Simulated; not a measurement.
# Cl4Be2, a composed functional: a self-consistent calculation at fixed positions

Program: an electronic-structure code (development build), plane waves with its own PAW datasets. The cell is strained, with displaced atoms. It was generated, and needn't be a real material.

## Input

Lengths are in Å, energies in eV and positions fractional. Keys for the starting density, mixing and convergence are left out.

```yaml
crystal:
  lattice:
    - [0.026724, 0.026263, 5.212313]
    - [5.366632, 0.001356, 0.02702]
    - [2.671212, 4.950036, -2.568009]
  atoms:
    - { symbol: Cl, position: [0.118474, 0.111785, 0.232618] }
    - { symbol: Cl, position: [0.887474, 0.902307, 0.789349] }
    - { symbol: Cl, position: [0.384688, 0.305208, 0.77335] }
    - { symbol: Cl, position: [0.624349, 0.686313, 0.216574] }
    - { symbol: Be, position: [0.275617, 0.016075, 0.002681] }
    - { symbol: Be, position: [0.755308, 0.006972, 0.020772] }
kpoints:
  mp_grid: { grid: [4, 4, 4], shift: [0.5, 0.0, 0.5] }
magnetization:
  spin_polarized: false
scf:
  occupations: { method: fermi_dirac }
  lower_state_search: "off"
hamiltonian:
  pseudopotentials: { kind: paw }
  xc: { exchange: pbe, correlation: pbe }
basis:
  ecutwfc: 420
```

## Result

- Free energy: -4511.7965 eV per cell, -751.9661 eV per atom (its zero depends on the PAW datasets)
- Energy extrapolated to zero smearing: -4511.7965 eV per cell
- Valence electrons: 32
- k-points at the start of the run: 32
- Spin: not polarised

Electrons near each atom are the smooth valence density's integral over a sphere (radii in Å: Cl 1.28, Be 1.31). The spheres may overlap, only waves up to 11 Å⁻¹ are summed, and the values aren't ionic charges.

| Atom | Electrons |
|---|---|
| Cl 1 | 6.27 |
| Cl 2 | 6.27 |
| Cl 3 | 6.36 |
| Cl 4 | 6.33 |
| Be 5 | 2.58 |
| Be 6 | 2.66 |

Long-wave Fourier components of the smooth valence density, as its integral over the cell times exp(-iG·r), in electrons:

| h k l | d, Å | Re | Im |
|---|---|---|---|
| 0 0 1 | 4.962 | 6.20 | -0.20 |
| 0 1 1 | 4.721 | 6.25 | 0.80 |
| 0 1 0 | 4.720 | 6.73 | -0.58 |
| 1 0 0 | 4.633 | 0.10 | 0.11 |
| 1 0 -1 | 4.596 | -0.38 | 0.92 |
| 1 1 0 | 3.758 | -1.84 | -0.07 |
| 1 -1 -1 | 3.720 | -0.32 | 0.43 |
| 1 1 1 | 3.007 | -13.5 | 0.70 |
| 1 -1 0 | 2.986 | 13.2 | -0.15 |
| 1 1 -1 | 2.985 | 12.6 | -0.11 |
| 1 -1 -2 | 2.967 | -13.2 | -0.25 |
| 0 1 2 | 2.817 | -1.00 | 1.31 |
| 0 1 -1 | 2.816 | -0.83 | 0.12 |
| 1 0 1 | 2.806 | 0.13 | 0.26 |

This state isn't known to be the ground state.
